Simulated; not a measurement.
# Ba2Y2Ag2Te6, r2SCAN: a self-consistent calculation at fixed positions

Program: an electronic-structure code (development build), plane waves with its own PAW datasets. The cell is strained, with displaced atoms. It was generated, and needn't be a real material.

## Input

Lengths are in Å, energies in eV and positions fractional. Keys for the starting density, mixing and convergence are left out.

```yaml
crystal:
  lattice:
    - [4.48645, -0.004823, 0.001842]
    - [2.251227, -7.375905, -0.182025]
    - [-0.004664, -0.279198, -11.432816]
  atoms:
    - { symbol: Ba, position: [0.756593, 0.468415, 0.743519] }
    - { symbol: Ba, position: [0.270093, 0.531367, 0.255856] }
    - { symbol: "Y", position: [0.986881, 0.018189, 0.996381] }
    - { symbol: "Y", position: [0.031562, 0.001562, 0.485354] }
    - { symbol: Ag, position: [0.500873, 0.067859, 0.752834] }
    - { symbol: Ag, position: [0.553276, 0.924652, 0.242478] }
    - { symbol: Te, position: [0.323504, 0.258485, 0.932276] }
    - { symbol: Te, position: [0.592365, 0.718283, 0.437391] }
    - { symbol: Te, position: [0.690056, 0.711415, 0.05846] }
    - { symbol: Te, position: [0.355132, 0.30605, 0.551239] }
    - { symbol: Te, position: [0.087087, 0.872549, 0.76243] }
    - { symbol: Te, position: [0.893188, 0.198602, 0.263011] }
kpoints:
  mp_grid: { grid: [4, 3, 2], shift: [0.5, 0.5, 0.5] }
magnetization:
  spin_polarized: false
scf:
  occupations: { method: fermi_dirac, width: 0.0124 }
  lower_state_search: "off"
hamiltonian:
  pseudopotentials: { kind: paw }
  xc: r2scan
basis:
  ecutwfc: 500
```

## Result

- Free energy: -76841.2962 eV per cell, -6403.4414 eV per atom (its zero depends on the PAW datasets)
- Energy extrapolated to zero smearing: -76841.2962 eV per cell
- Valence electrons: 176
- k-points at the start of the run: 12
- Spin: not polarised

Electrons near each atom are the smooth valence density's integral over a sphere (radii in Å: Ba 1.40, Y 1.40, Ag 1.40, Te 1.40). The spheres may overlap, only waves up to 11 Å⁻¹ are summed, and the values aren't ionic charges.

| Atom | Electrons |
|---|---|
| Ba 1 | 7.34 |
| Ba 2 | 7.39 |
| Y 3 | 8.80 |
| Y 4 | 8.75 |
| Ag 5 | 18.27 |
| Ag 6 | 18.11 |
| Te 7 | 14.37 |
| Te 8 | 14.29 |
| Te 9 | 14.23 |
| Te 10 | 14.22 |
| Te 11 | 14.30 |
| Te 12 | 14.27 |

Long-wave Fourier components of the smooth valence density, as its integral over the cell times exp(-iG·r), in electrons:

| h k l | d, Å | Re | Im |
|---|---|---|---|
| 0 0 1 | 11.422 | 0.04 | -0.91 |
| 0 1 0 | 7.367 | 37.1 | -3.57 |
| 0 1 1 | 6.335 | 20.0 | 6.56 |
| 0 1 -1 | 6.057 | -9.28 | -4.47 |
| 0 0 2 | 5.711 | -17.9 | 7.80 |
| 0 1 2 | 4.625 | -19.2 | 6.71 |
| 0 1 -2 | 4.410 | -25.4 | -3.95 |
| 1 1 0 | 4.295 | -21.9 | -3.20 |
| 1 0 0 | 4.289 | -23.8 | 2.98 |
| 1 1 1 | 4.038 | -29.0 | 1.91 |
| 1 0 -1 | 4.036 | -15.0 | 3.24 |
| 1 1 -1 | 4.002 | 10.8 | 1.20 |
| 1 0 1 | 3.996 | 27.7 | 5.78 |
| 0 0 3 | 3.808 | -3.65 | -1.82 |

This state isn't known to be the ground state.
